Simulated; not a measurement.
# Cr4F8, r2SCAN: a self-consistent calculation at fixed positions

Program: an electronic-structure code (development build), plane waves with its own PAW datasets. The cell matches entry 9009095 of the Crystallography Open Database, at 0.993 times its volume per atom.

## Input

Lengths are in Å, energies in eV and positions fractional. Keys for the starting density, mixing and convergence are left out.

```yaml
crystal:
  lattice:
    - [4.7208799, 0.0, 0.0]
    - [0.0, 4.7069128, 0.0]
    - [-0.79169515, 0.0, 6.94857253]
  atoms:
    - { symbol: Cr, position: [0.0, 0.0, 0.0] }
    - { symbol: Cr, position: [0.0, 0.0, 0.5] }
    - { symbol: Cr, position: [0.5, 0.5, 0.25] }
    - { symbol: Cr, position: [0.5, 0.5, 0.75] }
    - { symbol: F, position: [0.297, 0.297, 0.022] }
    - { symbol: F, position: [0.297, 0.297, 0.522] }
    - { symbol: F, position: [0.203, 0.797, 0.228] }
    - { symbol: F, position: [0.203, 0.797, 0.728] }
    - { symbol: F, position: [0.703, 0.703, 0.478] }
    - { symbol: F, position: [0.703, 0.703, 0.978] }
    - { symbol: F, position: [0.797, 0.203, 0.272] }
    - { symbol: F, position: [0.797, 0.203, 0.772] }
kpoints:
  mp_grid: { grid: [4, 4, 3], shift: [0.0, 0.0, 0.0] }
magnetization:
  spin_polarized: true
scf:
  occupations: { method: tetrahedron }
hamiltonian:
  pseudopotentials: { kind: paw }
  xc: r2scan
basis:
  ecutwfc: 500
```

## Result

- Free energy: -20018.0950 eV per cell, -1668.1746 eV per atom (its zero depends on the PAW datasets)
- Valence electrons: 112
- k-points at the start of the run: 21
- Spin: collinear
- Total spin moment of the cell: about 16.0 μB

Electrons near each atom are the smooth valence density's integral over a sphere (radii in Å: Cr 1.40, F 0.96). The spheres may overlap, only waves up to 11 Å⁻¹ are summed, and the values aren't ionic charges. The spin moments are the program's own, from other spheres that don't overlap.

| Atom | Electrons | Spin moment, μB |
|---|---|---|
| Cr 1 | 13.36 | 3.11 |
| Cr 2 | 13.36 | 3.11 |
| Cr 3 | 13.36 | 3.11 |
| Cr 4 | 13.36 | 3.11 |
| F 5 | 6.77 | 0.04 |
| F 6 | 6.77 | 0.04 |
| F 7 | 6.77 | 0.04 |
| F 8 | 6.77 | 0.04 |
| F 9 | 6.77 | 0.04 |
| F 10 | 6.77 | 0.04 |
| F 11 | 6.77 | 0.04 |
| F 12 | 6.77 | 0.04 |

Long-wave Fourier components of the smooth valence density, as its integral over the cell times exp(-iG·r), in electrons:

| h k l | d, Å | Re | Im |
|---|---|---|---|
| 1 1 0 | 3.322 | 43.4 | 0.00 |
| 1 -1 0 | 3.322 | 43.4 | 0.00 |
| 1 0 -2 | 2.957 | 36.2 | 0.00 |
| 0 1 2 | 2.795 | 24.0 | 0.00 |
| 0 1 -2 | 2.795 | 24.0 | 0.00 |
| 1 0 2 | 2.652 | 12.6 | 0.00 |
| 1 1 -2 | 2.504 | -37.4 | 0.00 |
| 1 -1 -2 | 2.504 | 37.4 | 0.00 |
| 0 2 0 | 2.353 | 0.60 | 0.00 |
| 2 0 0 | 2.345 | 0.58 | 0.00 |
| 1 1 2 | 2.311 | -29.7 | 0.00 |
| 1 -1 2 | 2.311 | 29.7 | 0.00 |
| 1 2 0 | 2.103 | 18.2 | 0.00 |
| 1 -2 0 | 2.103 | -18.2 | 0.00 |

This state isn't known to be the ground state.
